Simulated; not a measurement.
# Rb2GeCl6, r2SCAN: a self-consistent calculation at fixed positions

Program: an electronic-structure code (development build), plane waves with its own PAW datasets. The cell is a known structure type with other elements put in, then strained and with its atoms displaced. It was generated, and needn't be a real material.

## Input

Lengths are in Å, energies in eV and positions fractional. Keys for the starting density, mixing and convergence are left out.

```yaml
crystal:
  lattice:
    - [0.006526, 5.086014, 5.123912]
    - [5.015025, 0.046973, 5.083466]
    - [5.029839, 5.060382, 0.032158]
  atoms:
    - { symbol: Rb, position: [0.309837, 0.260494, 0.217367] }
    - { symbol: Rb, position: [0.677899, 0.811072, 0.728229] }
    - { symbol: Ge, position: [0.052902, 0.959656, 0.995431] }
    - { symbol: Cl, position: [0.727588, 0.187971, 0.288263] }
    - { symbol: Cl, position: [0.212542, 0.752664, 0.261038] }
    - { symbol: Cl, position: [0.258287, 0.796046, 0.734307] }
    - { symbol: Cl, position: [0.769883, 0.173418, 0.767384] }
    - { symbol: Cl, position: [0.241425, 0.197026, 0.779428] }
    - { symbol: Cl, position: [0.789885, 0.748266, 0.233967] }
kpoints:
  mp_grid: { grid: [3, 3, 3], shift: [0.0, 0.0, 0.0] }
magnetization:
  spin_polarized: false
scf:
  occupations: { method: fermi_dirac }
  lower_state_search: "off"
hamiltonian:
  pseudopotentials: { kind: paw }
  xc: r2scan
basis:
  ecutwfc: 500
```

## Result

- Free energy: -17372.9211 eV per cell, -1930.3246 eV per atom (its zero depends on the PAW datasets)
- Energy extrapolated to zero smearing: -17372.9210 eV per cell
- Valence electrons: 74
- k-points at the start of the run: 14
- Spin: not polarised

Electrons near each atom are the smooth valence density's integral over a sphere (radii in Å: Rb 1.40, Ge 1.40, Cl 1.28). The spheres may overlap, only waves up to 11 Å⁻¹ are summed, and the values aren't ionic charges.

| Atom | Electrons |
|---|---|
| Rb 1 | 7.46 |
| Rb 2 | 7.51 |
| Ge 3 | 13.20 |
| Cl 4 | 6.21 |
| Cl 5 | 6.27 |
| Cl 6 | 6.30 |
| Cl 7 | 6.19 |
| Cl 8 | 6.29 |
| Cl 9 | 6.21 |

Long-wave Fourier components of the smooth valence density, as the integral over the cell of the density times exp(-iG·r), in electrons:

| h k l | d, Å | Re | Im |
|---|---|---|---|
| 1 1 1 | 5.866 | 19.8 | -0.54 |
| 1 0 0 | 5.856 | 8.63 | -3.91 |
| 0 0 1 | 5.817 | 12.6 | 0.40 |
| 0 1 0 | 5.794 | 22.5 | 3.61 |
| 1 1 0 | 5.087 | 9.41 | 4.77 |
| 1 0 1 | 5.049 | 10.5 | -7.54 |
| 0 1 1 | 5.019 | 9.14 | 7.21 |
| 2 1 1 | 3.610 | 9.23 | -4.74 |
| 1 0 -1 | 3.576 | 10.4 | -4.21 |
| 1 2 1 | 3.570 | 12.4 | 0.93 |
| 1 1 2 | 3.567 | 11.4 | 0.69 |
| 0 1 -1 | 3.558 | 10.8 | -5.01 |
| 1 -1 0 | 3.552 | 8.86 | -4.36 |
| 2 1 0 | 3.074 | 7.82 | -4.73 |

This state isn't known to be the ground state.
